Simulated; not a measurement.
# Dy4In2Ge4, PBE: a self-consistent calculation at fixed positions

Program: an electronic-structure code (development build), plane waves with its own PAW datasets. The cell is strained, with displaced atoms. It was generated, and needn't be a real material.

## Input

Lengths are in Å, energies in eV and positions fractional. Keys for the starting density, mixing and convergence are left out.

```yaml
crystal:
  lattice:
    - [7.09138, 0.024327, 0.018998]
    - [0.024327, 7.077282, -0.017411]
    - [0.010856, -0.00995, 4.117111]
  atoms:
    - { symbol: Dy, position: [0.165602, 0.705091, 0.42812] }
    - { symbol: Dy, position: [0.329131, 0.185443, 0.51005] }
    - { symbol: Dy, position: [0.815259, 0.294253, 0.550039] }
    - { symbol: Dy, position: [0.682959, 0.821765, 0.519722] }
    - { symbol: In, position: [0.012778, 0.00254, 0.049588] }
    - { symbol: In, position: [0.513664, 0.513856, 0.036346] }
    - { symbol: Ge, position: [0.38145, 0.878894, 0.044463] }
    - { symbol: Ge, position: [0.105087, 0.346339, 0.988323] }
    - { symbol: Ge, position: [0.607195, 0.093983, 0.978344] }
    - { symbol: Ge, position: [0.876497, 0.656069, 0.96378] }
kpoints:
  mp_grid: { grid: [3, 3, 5], shift: [0.5, 0.5, 0.0] }
magnetization:
  spin_polarized: false
scf:
  occupations: { method: fermi_dirac }
  lower_state_search: "off"
hamiltonian:
  pseudopotentials: { kind: paw }
  xc: pbe
basis:
  ecutwfc: 420
```

## Result

- Free energy: -70786.8595 eV per cell, -7078.6860 eV per atom (its zero depends on the PAW datasets)
- Energy extrapolated to zero smearing: -70785.3932 eV per cell
- Valence electrons: 162
- k-points at the start of the run: 23
- Spin: not polarised

Electrons near each atom are the smooth valence density's integral over a sphere (radii in Å: Dy 1.40, In 1.40, Ge 1.40). The spheres may overlap, only waves up to 11 Å⁻¹ are summed, and the values aren't ionic charges.

| Atom | Electrons |
|---|---|
| Dy 1 | 18.09 |
| Dy 2 | 18.04 |
| Dy 3 | 18.03 |
| Dy 4 | 18.13 |
| In 5 | 11.75 |
| In 6 | 11.55 |
| Ge 7 | 13.45 |
| Ge 8 | 13.16 |
| Ge 9 | 13.38 |
| Ge 10 | 13.22 |

Long-wave Fourier components of the smooth valence density, as its integral over the cell times exp(-iG·r), in electrons:

| h k l | d, Å | Re | Im |
|---|---|---|---|
| 1 0 0 | 7.091 | 0.17 | 2.09 |
| 0 1 0 | 7.077 | 10.6 | 2.30 |
| 1 1 0 | 5.027 | -16.0 | -0.99 |
| 1 -1 0 | 4.992 | -11.9 | -1.46 |
| 0 0 1 | 4.117 | 3.81 | -2.38 |
| 1 0 1 | 3.569 | -13.9 | -1.20 |
| 0 1 -1 | 3.566 | -11.4 | 4.49 |
| 1 0 -1 | 3.552 | 14.9 | -1.45 |
| 0 1 1 | 3.551 | 10.8 | 0.90 |
| 2 0 0 | 3.546 | -10.5 | -3.03 |
| 0 2 0 | 3.538 | -28.5 | -0.12 |
| 1 -1 1 | 3.188 | 4.15 | 3.24 |
| 1 1 1 | 3.186 | 2.59 | -16.1 |
| 1 1 -1 | 3.185 | -0.98 | 5.27 |

This state isn't known to be the ground state.
